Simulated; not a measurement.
# Pt9Sb2Cs3, PBE: a self-consistent calculation at fixed positions

Program: an electronic-structure code (development build), plane waves with its own PAW datasets. The cell is a known structure type with other elements put in, then strained and with its atoms displaced. It was generated, and needn't be a real material.

## Input

Lengths are in Å, energies in eV and positions fractional. Keys for the starting density, mixing and convergence are left out.

```yaml
crystal:
  lattice:
    - [7.095294, 0.046781, 0.032287]
    - [-3.507134, 6.191626, -0.022493]
    - [0.039522, -0.008975, 8.734809]
  atoms:
    - { symbol: Pt, position: [0.506387, 0.492462, 0.020901] }
    - { symbol: Pt, position: [0.521925, 0.024436, 0.004705] }
    - { symbol: Pt, position: [0.99028, 0.487665, 0.987715] }
    - { symbol: Sb, position: [0.638686, 0.329045, 0.171456] }
    - { symbol: Sb, position: [0.33817, 0.669513, 0.803843] }
    - { symbol: Cs, position: [0.665503, 0.330408, 0.674792] }
    - { symbol: Cs, position: [0.319781, 0.666462, 0.305711] }
    - { symbol: Cs, position: [0.999238, 0.029746, 0.003971] }
    - { symbol: Pt, position: [0.193122, 0.833095, 0.657507] }
    - { symbol: Pt, position: [0.170029, 0.357026, 0.650438] }
    - { symbol: Pt, position: [0.659473, 0.820798, 0.661954] }
    - { symbol: Pt, position: [0.80283, 0.192771, 0.331864] }
    - { symbol: Pt, position: [0.360647, 0.169786, 0.335131] }
    - { symbol: Pt, position: [0.793104, 0.647087, 0.337702] }
kpoints:
  mp_grid: { grid: [3, 3, 2], shift: [0.5, 0.5, 0.5] }
magnetization:
  spin_polarized: false
scf:
  occupations: { method: fermi_dirac }
  lower_state_search: "off"
hamiltonian:
  pseudopotentials: { kind: paw }
  xc: pbe
basis:
  ecutwfc: 420
```

## Result

- Free energy: -142676.6507 eV per cell, -10191.1893 eV per atom (its zero depends on the PAW datasets)
- Energy extrapolated to zero smearing: -142676.4656 eV per cell
- Valence electrons: 219
- k-points at the start of the run: 9
- Spin: not polarised

Electrons near each atom are the smooth valence density's integral over a sphere (radii in Å: Pt 1.40, Sb 1.40, Cs 1.40). The spheres may overlap, only waves up to 11 Å⁻¹ are summed, and the values aren't ionic charges.

| Atom | Electrons |
|---|---|
| Pt 1 | 17.04 |
| Pt 2 | 16.92 |
| Pt 3 | 16.80 |
| Sb 4 | 14.35 |
| Sb 5 | 13.82 |
| Cs 6 | 6.72 |
| Cs 7 | 6.71 |
| Cs 8 | 6.70 |
| Pt 9 | 16.90 |
| Pt 10 | 16.84 |
| Pt 11 | 16.85 |
| Pt 12 | 16.88 |
| Pt 13 | 16.98 |
| Pt 14 | 16.77 |

Long-wave Fourier components of the smooth valence density, as its integral over the cell times exp(-iG·r), in electrons:

| h k l | d, Å | Re | Im |
|---|---|---|---|
| 0 0 1 | 8.735 | 9.40 | -2.55 |
| 0 1 0 | 6.215 | -20.0 | -6.22 |
| 1 0 0 | 6.197 | -26.5 | 5.17 |
| 1 -1 0 | 6.127 | -20.1 | -2.53 |
| 1 0 1 | 5.070 | 19.9 | 12.1 |
| 0 1 -1 | 5.069 | 21.2 | -7.32 |
| 0 1 1 | 5.059 | -50.9 | -5.21 |
| 1 0 -1 | 5.038 | -49.2 | -3.73 |
| 1 -1 1 | 5.037 | -51.8 | -4.14 |
| 1 -1 -1 | 4.995 | 22.1 | 1.76 |
| 0 0 2 | 4.367 | -12.2 | -7.78 |
| 1 1 0 | 3.598 | -3.82 | -0.04 |
| 1 0 2 | 3.581 | -5.52 | 6.82 |
| 0 1 -2 | 3.577 | -6.66 | -7.15 |

This state isn't known to be the ground state.
